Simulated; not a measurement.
# SiH4, r2SCAN: a self-consistent calculation at fixed positions

Program: an electronic-structure code (development build), plane waves with its own PAW datasets. The system is an isolated atom, molecule or cluster in a periodic box.

## Input

Lengths are in Å, energies in eV and positions fractional. Keys for the starting density, mixing and convergence are left out.

```yaml
crystal:
  lattice:
    - [12.335782, 0.0, 0.0]
    - [0.0, 12.27166, 0.0]
    - [0.0, 0.0, 12.570808]
  atoms:
    - { symbol: Si, position: [0.476119793, 0.465733531, 0.500875956] }
    - { symbol: H, position: [0.583195311, 0.41898261, 0.488105558] }
    - { symbol: H, position: [0.416804689, 0.447429061, 0.409012049] }
    - { symbol: H, position: [0.42925505, 0.429102911, 0.590987951] }
    - { symbol: H, position: [0.486512505, 0.58101739, 0.510273746] }
kpoints:
  mp_grid: { grid: [1, 1, 1], shift: [0.0, 0.0, 0.0] }
magnetization:
  spin_polarized: false
scf:
  occupations: { method: fermi_dirac, width: 0.0674 }
  lower_state_search: "off"
hamiltonian:
  pseudopotentials: { kind: paw }
  xc: r2scan
basis:
  ecutwfc: 500
```

## Result

- Free energy: -702.4344 eV per cell, -140.4869 eV per atom (its zero depends on the PAW datasets)
- Energy extrapolated to zero smearing: -702.4344 eV per cell
- Valence electrons: 8
- k-points at the start of the run: 1
- Spin: not polarised

Electrons near each atom are the smooth valence density's integral over a sphere (radii in Å: Si 1.40, H 0.66). The spheres may overlap, only waves up to 11 Å⁻¹ are summed, and the values aren't ionic charges.

| Atom | Electrons |
|---|---|
| Si 1 | 4.37 |
| H 2 | 0.75 |
| H 3 | 0.79 |
| H 4 | 0.82 |
| H 5 | 0.77 |

Long-wave Fourier components of the smooth valence density, as its integral over the cell times exp(-iG·r), in electrons:

| h k l | d, Å | Re | Im |
|---|---|---|---|
| 0 0 1 | 12.571 | -7.31 | 0.00 |
| 1 0 0 | 12.336 | -7.22 | -1.05 |
| 0 1 0 | 12.272 | -7.13 | -1.52 |
| 1 0 1 | 8.805 | 6.62 | 0.81 |
| 1 0 -1 | 8.805 | 6.60 | 0.88 |
| 0 1 1 | 8.781 | 6.50 | 1.34 |
| 0 1 -1 | 8.781 | 6.52 | 1.31 |
| 1 1 0 | 8.700 | 6.27 | 2.26 |
| 1 -1 0 | 8.700 | 6.59 | -0.32 |
| 1 1 1 | 7.154 | -5.77 | -1.93 |
| 1 1 -1 | 7.154 | -5.79 | -1.89 |
| 1 -1 1 | 7.154 | -5.98 | 0.37 |
| 1 -1 -1 | 7.154 | -5.99 | 0.29 |
| 0 0 2 | 6.285 | 5.56 | -0.01 |

This state isn't known to be the ground state.
